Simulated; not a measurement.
# PtMn, r2SCAN: a self-consistent calculation at fixed positions

Program: an electronic-structure code (development build), plane waves with its own PAW datasets. The cell is disordered. It was generated, and needn't be a real material.

## Input

Lengths are in Å, energies in eV and positions fractional. Keys for the starting density, mixing and convergence are left out.

```yaml
crystal:
  lattice:
    - [3.241137, 0.126017, -0.413323]
    - [-0.186452, 3.522075, 0.340848]
    - [-0.118112, 0.13966, 2.928852]
  atoms:
    - { symbol: Pt, position: [0.681974, 0.462768, 0.029557] }
    - { symbol: Mn, position: [0.133695, 0.001825, 0.671628] }
kpoints:
  mp_grid: { grid: [6, 5, 6], shift: [0.0, 0.0, 0.0] }
magnetization:
  spin_polarized: false
scf:
  occupations: { method: tetrahedron }
  lower_state_search: "off"
hamiltonian:
  pseudopotentials: { kind: paw }
  xc: r2scan
basis:
  ecutwfc: 500
```

## Result

- Free energy: -16438.7869 eV per cell, -8219.3934 eV per atom (its zero depends on the PAW datasets)
- Valence electrons: 33
- k-points at the start of the run: 92
- Spin: not polarised

Electrons near each atom are the smooth valence density's integral over a sphere (radii in Å: Pt 1.40, Mn 1.40). The spheres may overlap, only waves up to 11 Å⁻¹ are summed, and the values aren't ionic charges.

| Atom | Electrons |
|---|---|
| Pt 1 | 16.94 |
| Mn 2 | 14.33 |

Long-wave Fourier components of the smooth valence density, as its integral over the cell times exp(-iG·r), in electrons:

| h k l | d, Å | Re | Im |
|---|---|---|---|
| 0 1 0 | 3.506 | -0.69 | -3.00 |
| 1 0 0 | 3.225 | 2.44 | 2.47 |
| 0 0 1 | 2.865 | 5.50 | 6.95 |
| 0 1 1 | 2.393 | -12.4 | 7.37 |
| 1 -1 0 | 2.376 | 7.49 | -14.5 |
| 1 1 0 | 2.371 | 10.8 | -13.1 |
| 1 0 -1 | 2.339 | -13.0 | 4.60 |
| 0 1 -1 | 2.078 | -9.91 | -9.51 |
| 1 -1 -1 | 2.061 | -5.00 | -8.15 |
| 1 0 1 | 1.988 | 1.02 | 13.0 |
| 1 1 -1 | 1.847 | -2.57 | -5.13 |
| 1 1 1 | 1.807 | 4.71 | 1.61 |
| 0 2 0 | 1.753 | 10.8 | 2.06 |
| 1 -1 1 | 1.661 | 2.08 | 1.34 |

This state isn't known to be the ground state.
